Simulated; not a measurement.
# Sb2Te2I2, r2SCAN: a self-consistent calculation at fixed positions

Program: an electronic-structure code (development build), plane waves with its own PAW datasets. The cell is strained, with displaced atoms. It was generated, and needn't be a real material.

## Input

Lengths are in Å, energies in eV and positions fractional. Keys for the starting density, mixing and convergence are left out.

```yaml
crystal:
  lattice:
    - [7.338247, 0.032373, 0.059162]
    - [0.452831, 5.949038, 3.817774]
    - [-1.115709, -1.002267, 3.781915]
  atoms:
    - { symbol: Sb, position: [0.76459, 0.534543, 0.671226] }
    - { symbol: Sb, position: [0.271254, 0.541352, 0.388518] }
    - { symbol: Te, position: [0.123496, 0.262239, 0.934802] }
    - { symbol: Te, position: [0.935843, 0.719807, 0.090861] }
    - { symbol: I, position: [0.635355, 0.220697, 0.219927] }
    - { symbol: I, position: [0.372512, 0.766822, 0.78054] }
kpoints:
  mp_grid: { grid: [3, 3, 5], shift: [0.5, 0.0, 0.5] }
magnetization:
  spin_polarized: false
scf:
  occupations: { method: fermi_dirac, width: 0.0965 }
  lower_state_search: "off"
hamiltonian:
  pseudopotentials: { kind: paw }
  xc: r2scan
basis:
  ecutwfc: 500
```

## Result

- Free energy: -42042.7399 eV per cell, -7007.1233 eV per atom (its zero depends on the PAW datasets)
- Energy extrapolated to zero smearing: -42042.7395 eV per cell
- Valence electrons: 96
- k-points at the start of the run: 23
- Spin: not polarised

Electrons near each atom are the smooth valence density's integral over a sphere (radii in Å: Sb 1.40, Te 1.40, I 1.40). The spheres may overlap, only waves up to 11 Å⁻¹ are summed, and the values aren't ionic charges.

| Atom | Electrons |
|---|---|
| Sb 1 | 13.07 |
| Sb 2 | 13.27 |
| Te 3 | 14.06 |
| Te 4 | 14.38 |
| I 5 | 15.08 |
| I 6 | 15.24 |

Long-wave Fourier components of the smooth valence density, as its integral over the cell times exp(-iG·r), in electrons:

| h k l | d, Å | Re | Im |
|---|---|---|---|
| 1 0 0 | 6.982 | 2.11 | -3.79 |
| 0 1 0 | 6.722 | -24.8 | 5.93 |
| 1 1 0 | 5.276 | 1.48 | 2.23 |
| 1 -1 0 | 4.501 | -11.1 | -1.15 |
| 1 0 -1 | 3.797 | 6.40 | 0.57 |
| 0 1 1 | 3.794 | -2.59 | -6.52 |
| 0 0 1 | 3.729 | 11.1 | 0.81 |
| 1 -1 -1 | 3.685 | 11.8 | -8.33 |
| 2 0 0 | 3.491 | -13.5 | 1.52 |
| 0 2 0 | 3.361 | -23.7 | -12.7 |
| 2 1 0 | 3.320 | -23.7 | -2.12 |
| 1 2 0 | 3.234 | 4.54 | 2.61 |
| 1 1 1 | 3.067 | 25.4 | -5.58 |
| 2 0 -1 | 3.045 | 28.6 | -0.84 |

This state isn't known to be the ground state.
